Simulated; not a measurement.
# O9P3KNi, r2SCAN: a self-consistent calculation at fixed positions

Program: an electronic-structure code (development build), plane waves with its own PAW datasets. The cell is strained, with displaced atoms. It was generated, and needn't be a real material.

## Input

Lengths are in Å, energies in eV and positions fractional. Keys for the starting density, mixing and convergence are left out.

```yaml
crystal:
  lattice:
    - [5.078404, 2.900944, 2.432896]
    - [-4.915056, 2.801831, 2.202518]
    - [-0.004161, -5.650922, 2.252717]
  atoms:
    - { symbol: O, position: [0.643048, 0.904642, 0.935303] }
    - { symbol: O, position: [0.953986, 0.642794, 0.910402] }
    - { symbol: O, position: [0.888742, 0.935459, 0.638438] }
    - { symbol: P, position: [0.48267, 0.04178, 0.906402] }
    - { symbol: P, position: [0.908378, 0.484965, 0.052185] }
    - { symbol: P, position: [0.030263, 0.900498, 0.471107] }
    - { symbol: O, position: [0.265831, 0.86917, 0.613569] }
    - { symbol: O, position: [0.617327, 0.273018, 0.872787] }
    - { symbol: O, position: [0.872053, 0.631316, 0.271291] }
    - { symbol: K, position: [0.488715, 0.499674, 0.486417] }
    - { symbol: O, position: [0.366428, 0.103292, 0.072752] }
    - { symbol: O, position: [0.067801, 0.365932, 0.091314] }
    - { symbol: O, position: [0.111767, 0.073861, 0.372804] }
    - { symbol: Ni, position: [0.992539, 0.994132, 0.012784] }
kpoints:
  mp_grid: { grid: [3, 4, 4], shift: [0.0, 0.5, 0.0] }
magnetization:
  spin_polarized: false
scf:
  occupations: { method: fermi_dirac, width: 0.0199 }
  lower_state_search: "off"
hamiltonian:
  pseudopotentials: { kind: paw }
  xc: r2scan
basis:
  ecutwfc: 500
```

## Result

- Free energy: -14786.7965 eV per cell, -1056.1998 eV per atom (its zero depends on the PAW datasets)
- Energy extrapolated to zero smearing: -14786.7813 eV per cell
- Valence electrons: 96
- k-points at the start of the run: 24
- Spin: not polarised

Electrons near each atom are the smooth valence density's integral over a sphere (radii in Å: O 0.95, P 1.39, K 1.40, Ni 1.38). The spheres may overlap, only waves up to 11 Å⁻¹ are summed, and the values aren't ionic charges.

| Atom | Electrons |
|---|---|
| O 1 | 5.96 |
| O 2 | 5.98 |
| O 3 | 5.89 |
| P 4 | 10.04 |
| P 5 | 10.36 |
| P 6 | 10.35 |
| O 7 | 6.02 |
| O 8 | 6.08 |
| O 9 | 6.25 |
| K 10 | 7.84 |
| O 11 | 6.01 |
| O 12 | 6.05 |
| O 13 | 6.10 |
| Ni 14 | 17.85 |

Long-wave Fourier components of the smooth valence density, as the integral over the cell of the density times exp(-iG·r), in electrons:

| h k l | d, Å | Re | Im |
|---|---|---|---|
| 1 0 0 | 5.522 | 22.7 | 2.72 |
| 0 0 1 | 5.311 | 22.5 | 0.45 |
| 0 1 0 | 5.276 | 22.7 | 3.65 |
| 1 -1 0 | 4.992 | 18.3 | -16.8 |
| 1 0 -1 | 4.970 | 18.8 | 19.1 |
| 0 1 -1 | 4.888 | 17.1 | -16.2 |
| 1 -1 1 | 3.680 | -6.55 | -7.49 |
| 1 1 -1 | 3.640 | -4.41 | -2.53 |
| 1 -1 -1 | 3.596 | -3.97 | 7.03 |
| 1 0 1 | 3.228 | 7.06 | -0.59 |
| 1 1 0 | 3.206 | 6.26 | 2.26 |
| 0 1 1 | 3.148 | 6.80 | -1.37 |
| 2 -1 0 | 3.016 | 14.0 | 0.61 |
| 2 0 -1 | 3.000 | 14.4 | 1.02 |

This state isn't known to be the ground state. Spin polarisation was switched off, and a magnetic state may lie much lower.
